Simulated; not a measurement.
# O3NSSeH, a composed functional: a self-consistent calculation at fixed positions

Program: an electronic-structure code (development build), plane waves with its own PAW datasets. The system is an isolated atom, molecule or cluster in a periodic box.

## Input

Lengths are in Å, energies in eV and positions fractional. Keys for the starting density, mixing and convergence are left out.

```yaml
crystal:
  lattice:
    - [12.372969, 0.0, 0.0]
    - [0.0, 13.249121, 0.0]
    - [0.0, 0.0, 13.149273]
  atoms:
    - { symbol: O, position: [0.507352956, 0.392204062, 0.478144092] }
    - { symbol: "N", position: [0.518213908, 0.423811511, 0.572091373] }
    - { symbol: O, position: [0.580023289, 0.503098537, 0.576370798] }
    - { symbol: S, position: [0.543734472, 0.607795938, 0.522486277] }
    - { symbol: Se, position: [0.419976711, 0.479470206, 0.395182211] }
    - { symbol: O, position: [0.427747978, 0.578498899, 0.508198913] }
    - { symbol: H, position: [0.433397292, 0.441561039, 0.604817789] }
kpoints:
  mp_grid: { grid: [1, 1, 1], shift: [0.0, 0.0, 0.0] }
magnetization:
  spin_polarized: false
scf:
  occupations: { method: fermi_dirac }
  lower_state_search: "off"
hamiltonian:
  pseudopotentials: { kind: paw }
  xc: { exchange: r2scan, correlation: pbesol }
basis:
  ecutwfc: 500
```

## Result

- Free energy: -8493.8155 eV per cell, -1213.4022 eV per atom (its zero depends on the PAW datasets)
- Energy extrapolated to zero smearing: -8493.8138 eV per cell
- Valence electrons: 46
- k-points at the start of the run: 1
- Spin: not polarised

Electrons near each atom are the smooth valence density's integral over a sphere (radii in Å: O 0.95, N 1.02, S 1.32, Se 1.40, H 0.66). The spheres may overlap, only waves up to 11 Å⁻¹ are summed, and the values aren't ionic charges.

| Atom | Electrons |
|---|---|
| O 1 | 5.94 |
| N 2 | 5.94 |
| O 3 | 6.16 |
| S 4 | 6.88 |
| Se 5 | 15.07 |
| O 6 | 5.91 |
| H 7 | 0.76 |

Long-wave Fourier components of the smooth valence density, as its integral over the cell times exp(-iG·r), in electrons:

| h k l | d, Å | Re | Im |
|---|---|---|---|
| 0 1 0 | 13.249 | -40.8 | -1.86 |
| 0 0 1 | 13.149 | -40.1 | -3.78 |
| 1 0 0 | 12.373 | -41.1 | -5.13 |
| 0 1 1 | 9.333 | 34.1 | 5.19 |
| 0 1 -1 | 9.333 | 36.5 | -2.71 |
| 1 1 0 | 9.043 | 35.9 | 7.10 |
| 1 -1 0 | 9.043 | 36.7 | 3.10 |
| 1 0 1 | 9.011 | 30.2 | 6.87 |
| 1 0 -1 | 9.011 | 41.8 | 0.91 |
| 1 1 1 | 7.451 | -24.8 | -7.96 |
| 1 1 -1 | 7.451 | -38.0 | -2.71 |
| 1 -1 1 | 7.451 | -27.1 | -6.13 |
| 1 -1 -1 | 7.451 | -36.3 | 1.26 |
| 0 2 0 | 6.625 | 28.2 | 3.74 |

This state isn't known to be the ground state.
